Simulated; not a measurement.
# F6CdMo, PBEsol with spin-orbit coupling: a self-consistent calculation at fixed positions

Program: an electronic-structure code (development build), plane waves with its own PAW datasets. The cell is a known structure type with other elements put in, at an estimated volume. It was generated, and needn't be a real material.

## Input

Lengths are in Å, energies in eV and positions fractional. Keys for the starting density, mixing and convergence are left out.

```yaml
crystal:
  lattice:
    - [5.350478, 0.0, 0.0]
    - [-2.675239, 4.633654, 0.0]
    - [-2.675239, 1.544551, 4.721597]
  atoms:
    - { symbol: F, position: [0.385, 0.96, 0.21] }
    - { symbol: F, position: [0.04, 0.215, 0.21] }
    - { symbol: F, position: [0.785, 0.615, 0.21] }
    - { symbol: F, position: [0.615, 0.04, 0.79] }
    - { symbol: F, position: [0.96, 0.785, 0.79] }
    - { symbol: F, position: [0.215, 0.385, 0.79] }
    - { symbol: Cd, position: [0.0, 0.0, 0.0] }
    - { symbol: Mo, position: [0.5, 0.5, 0.5], spin: 2, spin_axis: [-0.47414, 0.27374, 0.83682] }
kpoints:
  mp_grid: { grid: [4, 4, 4], shift: [0.0, 0.0, 0.0] }
magnetization:
  noncollinear: true
  spin_orbit: true
scf:
  occupations: { method: fermi_dirac, width: 0.0529 }
hamiltonian:
  pseudopotentials: { kind: paw_fr }
  xc: pbesol
basis:
  ecutwfc: 420
```

## Result

- Free energy: -17879.7055 eV per cell, -2234.9632 eV per atom (its zero depends on the PAW datasets)
- Energy extrapolated to zero smearing: -17879.6754 eV per cell
- Valence electrons: 76
- k-points at the start of the run: 36
- Spin: spinor wavefunctions
- Total spin moment of the cell: about (-0.1, 0.0, 2.0) μB

Electrons near each atom are the smooth valence density's integral over a sphere (radii in Å: F 0.96, Cd 1.40, Mo 1.40). The spheres may overlap, only waves up to 11 Å⁻¹ are summed, and the values aren't ionic charges. The spin moments are the program's own, under a smooth weight round each atom that overlaps its neighbours', so an atom can show some of a neighbour's spin and they needn't add up to the total.

| Atom | Electrons | Spin moment (x, y, z), μB |
|---|---|---|
| F 1 | 6.69 | 0.00, 0.00, -0.07 |
| F 2 | 6.69 | 0.00, 0.00, -0.07 |
| F 3 | 6.69 | 0.00, 0.00, -0.07 |
| F 4 | 6.69 | 0.00, 0.00, -0.07 |
| F 5 | 6.69 | 0.00, 0.00, -0.07 |
| F 6 | 6.69 | 0.00, 0.00, -0.07 |
| Cd 7 | 20.35 | 0.01, -0.01, -0.31 |
| Mo 8 | 11.69 | -0.07, 0.04, 2.05 |

Long-wave Fourier components of the smooth valence density, as its integral over the cell times exp(-iG·r), in electrons:

| h k l | d, Å | Re | Im |
|---|---|---|---|
| 0 0 1 | 4.722 | 15.7 | 0.00 |
| 0 1 0 | 4.404 | 11.7 | 0.00 |
| 1 0 0 | 4.404 | 11.7 | 0.00 |
| 1 -1 -1 | 4.404 | 11.7 | 0.00 |
| 0 1 1 | 3.877 | 24.9 | 0.00 |
| 1 0 -1 | 3.877 | 24.9 | 0.00 |
| 1 -1 0 | 3.877 | 24.9 | 0.00 |
| 0 1 -1 | 2.814 | 21.6 | 0.00 |
| 1 0 1 | 2.814 | 21.6 | 0.00 |
| 1 -1 -2 | 2.814 | 21.6 | 0.00 |
| 1 1 0 | 2.675 | 4.80 | 0.00 |
| 1 -2 -1 | 2.675 | 4.80 | 0.00 |
| 2 -1 -1 | 2.675 | 4.80 | 0.00 |
| 0 1 2 | 2.417 | 1.45 | 0.00 |

This state isn't known to be the ground state.
